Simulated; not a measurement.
# NbMnBa3O9, PBE: a self-consistent calculation at fixed positions

Program: an electronic-structure code (development build), plane waves with its own PAW datasets. The cell is a crystal's, with a point defect. It was generated, and needn't be a real material.

## Input

Lengths are in Å, energies in eV and positions fractional. Keys for the starting density, mixing and convergence are left out.

```yaml
crystal:
  lattice:
    - [3.136638, 5.182251, -0.086298]
    - [-3.151568, 5.190878, -0.046769]
    - [-0.048583, -0.094421, 7.101656]
  atoms:
    - { symbol: Nb, position: [0.682255, 0.666942, 0.814256] }
    - { symbol: Mn, position: [0.003337, 0.998643, 0.495435] }
    - { symbol: Ba, position: [0.996391, 0.004004, 0.002519] }
    - { symbol: Ba, position: [0.341155, 0.349333, 0.67136] }
    - { symbol: Ba, position: [0.655598, 0.669941, 0.340968] }
    - { symbol: O, position: [0.513278, 0.480386, 0.989897] }
    - { symbol: O, position: [0.012092, 0.500061, 0.001937] }
    - { symbol: O, position: [0.505356, 0.979823, 2.0e-06] }
    - { symbol: O, position: [0.159038, 0.184128, 0.320819] }
    - { symbol: O, position: [0.631632, 0.183948, 0.324865] }
    - { symbol: O, position: [0.187801, 0.629, 0.337031] }
    - { symbol: O, position: [0.335937, 0.843378, 0.67522] }
    - { symbol: O, position: [0.827493, 0.837076, 0.687383] }
    - { symbol: O, position: [0.816968, 0.361454, 0.678974] }
kpoints:
  mp_grid: { grid: [4, 4, 3], shift: [0.5, 0.0, 0.0] }
magnetization:
  spin_polarized: false
scf:
  occupations: { method: fermi_dirac }
  lower_state_search: "off"
hamiltonian:
  pseudopotentials: { kind: paw }
  xc: pbe
basis:
  ecutwfc: 420
```

## Result

- Free energy: -31407.3150 eV per cell, -2243.3796 eV per atom (its zero depends on the PAW datasets)
- Energy extrapolated to zero smearing: -31407.0258 eV per cell
- Valence electrons: 112
- k-points at the start of the run: 24
- Spin: not polarised

Electrons near each atom are the smooth valence density's integral over a sphere (radii in Å: Nb 1.40, Mn 1.40, Ba 1.40, O 0.95). The spheres may overlap, only waves up to 11 Å⁻¹ are summed, and the values aren't ionic charges.

| Atom | Electrons |
|---|---|
| Nb 1 | 11.80 |
| Mn 2 | 13.96 |
| Ba 3 | 7.32 |
| Ba 4 | 7.34 |
| Ba 5 | 7.32 |
| O 6 | 5.43 |
| O 7 | 5.43 |
| O 8 | 5.46 |
| O 9 | 5.34 |
| O 10 | 5.32 |
| O 11 | 5.33 |
| O 12 | 5.58 |
| O 13 | 5.68 |
| O 14 | 5.66 |

Long-wave Fourier components of the smooth valence density, as its integral over the cell times exp(-iG·r), in electrons:

| h k l | d, Å | Re | Im |
|---|---|---|---|
| 0 0 1 | 7.099 | -7.42 | 10.6 |
| 0 1 0 | 5.384 | 4.87 | 8.06 |
| 1 0 0 | 5.369 | 5.83 | 8.62 |
| 1 1 0 | 5.185 | 6.03 | -7.47 |
| 1 0 -1 | 4.335 | -2.57 | 7.96 |
| 0 1 -1 | 4.295 | -2.60 | 6.62 |
| 0 1 1 | 4.285 | -20.2 | -1.48 |
| 1 1 -1 | 4.240 | -20.0 | 1.30 |
| 1 0 1 | 4.232 | -20.2 | 0.78 |
| 1 1 1 | 4.136 | -6.50 | -6.44 |
| 0 0 2 | 3.550 | 3.07 | 7.72 |
| 1 -1 0 | 3.144 | 15.4 | -0.50 |
| 1 2 0 | 3.033 | 14.4 | -3.84 |
| 2 1 0 | 3.025 | 14.1 | -1.93 |

This state isn't known to be the ground state.
